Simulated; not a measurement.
# Ti4Si4, PBE: a self-consistent calculation at fixed positions

Program: an electronic-structure code (development build), plane waves with its own PAW datasets. The cell is strained, with displaced atoms. It was generated, and needn't be a real material.

## Input

Lengths are in Å, energies in eV and positions fractional. Keys for the starting density, mixing and convergence are left out.

```yaml
crystal:
  lattice:
    - [3.523559, -0.007735, -0.012667]
    - [-0.01388, 6.295001, 0.010838]
    - [-0.017411, 0.008302, 4.831591]
  atoms:
    - { symbol: Ti, position: [0.025128, 0.504696, 0.986335] }
    - { symbol: Ti, position: [0.440982, 0.524287, 0.453398] }
    - { symbol: Si, position: [0.008321, 0.777117, 0.646385] }
    - { symbol: Si, position: [0.974287, 0.212491, 0.615688] }
    - { symbol: Si, position: [0.495299, 0.303692, 0.083306] }
    - { symbol: Si, position: [0.475613, 0.714804, 0.083233] }
    - { symbol: Ti, position: [0.493294, 0.021125, 0.441792] }
    - { symbol: Ti, position: [0.03398, 0.001402, 0.959358] }
kpoints:
  mp_grid: { grid: [5, 3, 4], shift: [0.0, 0.5, 0.5] }
magnetization:
  spin_polarized: false
scf:
  occupations: { method: fermi_dirac }
  lower_state_search: "off"
hamiltonian:
  pseudopotentials: { kind: paw }
  xc: pbe
basis:
  ecutwfc: 420
```

## Result

- Free energy: -12537.3991 eV per cell, -1567.1749 eV per atom (its zero depends on the PAW datasets)
- Energy extrapolated to zero smearing: -12537.2798 eV per cell
- Valence electrons: 64
- k-points at the start of the run: 30
- Spin: not polarised

Electrons near each atom are the smooth valence density's integral over a sphere (radii in Å: Ti 1.40, Si 1.40). The spheres may overlap, only waves up to 11 Å⁻¹ are summed, and the values aren't ionic charges.

| Atom | Electrons |
|---|---|
| Ti 1 | 12.06 |
| Ti 2 | 11.54 |
| Si 3 | 4.15 |
| Si 4 | 4.08 |
| Si 5 | 4.16 |
| Si 6 | 4.29 |
| Ti 7 | 11.52 |
| Ti 8 | 11.73 |

Long-wave Fourier components of the smooth valence density, as its integral over the cell times exp(-iG·r), in electrons:

| h k l | d, Å | Re | Im |
|---|---|---|---|
| 0 1 0 | 6.295 | -0.43 | 0.56 |
| 0 0 1 | 4.832 | 1.71 | -1.82 |
| 0 1 1 | 3.839 | -1.86 | 2.35 |
| 0 1 -1 | 3.826 | -1.32 | -1.75 |
| 1 0 0 | 3.523 | 0.34 | -6.65 |
| 0 2 0 | 3.147 | 25.5 | -4.85 |
| 1 -1 0 | 3.080 | -0.25 | 2.02 |
| 1 1 0 | 3.069 | 1.42 | 2.21 |
| 1 0 -1 | 2.857 | 24.3 | -9.47 |
| 1 0 1 | 2.837 | 23.1 | 9.15 |
| 0 2 1 | 2.641 | -0.13 | 1.10 |
| 0 2 -1 | 2.633 | 1.97 | 5.38 |
| 1 -1 -1 | 2.607 | -0.47 | -4.21 |
| 1 1 -1 | 2.596 | -0.94 | -3.55 |

This state isn't known to be the ground state.
